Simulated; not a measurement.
# F6BaYCs2, PBE: a self-consistent calculation at fixed positions

Program: an electronic-structure code (development build), plane waves with its own PAW datasets. The cell is a known structure type with other elements put in, at an estimated volume. It was generated, and needn't be a real material.

## Input

Lengths are in Å, energies in eV and positions fractional. Keys for the starting density, mixing and convergence are left out.

```yaml
crystal:
  lattice:
    - [0.0, 4.752843, 4.752843]
    - [4.752843, 0.0, 4.752843]
    - [4.752843, 4.752843, 0.0]
  atoms:
    - { symbol: F, position: [0.775, 0.225, 0.225] }
    - { symbol: F, position: [0.225, 0.775, 0.225] }
    - { symbol: F, position: [0.225, 0.775, 0.775] }
    - { symbol: F, position: [0.775, 0.225, 0.775] }
    - { symbol: F, position: [0.225, 0.225, 0.775] }
    - { symbol: F, position: [0.775, 0.775, 0.225] }
    - { symbol: Ba, position: [0.5, 0.5, 0.5] }
    - { symbol: "Y", position: [0.0, 0.0, 0.0] }
    - { symbol: Cs, position: [0.25, 0.25, 0.25] }
    - { symbol: Cs, position: [0.75, 0.75, 0.75] }
kpoints:
  mp_grid: { grid: [4, 4, 4], shift: [0.0, 0.0, 0.0] }
magnetization:
  spin_polarized: false
scf:
  occupations: { method: gaussian, width: 0.0132 }
  lower_state_search: "off"
hamiltonian:
  pseudopotentials: { kind: paw }
  xc: pbe
basis:
  ecutwfc: 420
```

## Result

- Free energy: -26005.2769 eV per cell, -2600.5277 eV per atom (its zero depends on the PAW datasets)
- Energy extrapolated to zero smearing: -26005.2769 eV per cell
- Valence electrons: 81
- k-points at the start of the run: 8
- Spin: not polarised

Electrons near each atom are the smooth valence density's integral over a sphere (radii in Å: F 0.96, Ba 1.40, Y 1.40, Cs 1.40). The spheres may overlap, only waves up to 11 Å⁻¹ are summed, and the values aren't ionic charges.

| Atom | Electrons |
|---|---|
| F 1 | 6.72 |
| F 2 | 6.72 |
| F 3 | 6.72 |
| F 4 | 6.72 |
| F 5 | 6.72 |
| F 6 | 6.72 |
| Ba 7 | 7.39 |
| Y 8 | 9.22 |
| Cs 9 | 6.69 |
| Cs 10 | 6.69 |

Long-wave Fourier components of the smooth valence density, as its integral over the cell times exp(-iG·r), in electrons:

| h k l | d, Å | Re | Im |
|---|---|---|---|
| 0 0 1 | 5.488 | 7.64 | 0.00 |
| 0 1 0 | 5.488 | 7.64 | 0.00 |
| 1 0 0 | 5.488 | 7.64 | 0.00 |
| 1 1 1 | 5.488 | 7.64 | 0.00 |
| 0 1 1 | 4.753 | 16.3 | 0.00 |
| 1 0 1 | 4.753 | 16.3 | 0.00 |
| 1 1 0 | 4.753 | 16.3 | 0.00 |
| 0 1 -1 | 3.361 | 6.85 | 0.00 |
| 1 0 -1 | 3.361 | 6.85 | 0.00 |
| 1 1 2 | 3.361 | 6.85 | 0.00 |
| 1 2 1 | 3.361 | 6.85 | 0.00 |
| 1 -1 0 | 3.361 | 6.85 | 0.00 |
| 2 1 1 | 3.361 | 6.85 | 0.00 |
| 0 1 2 | 2.866 | 0.31 | 0.00 |

This state isn't known to be the ground state.
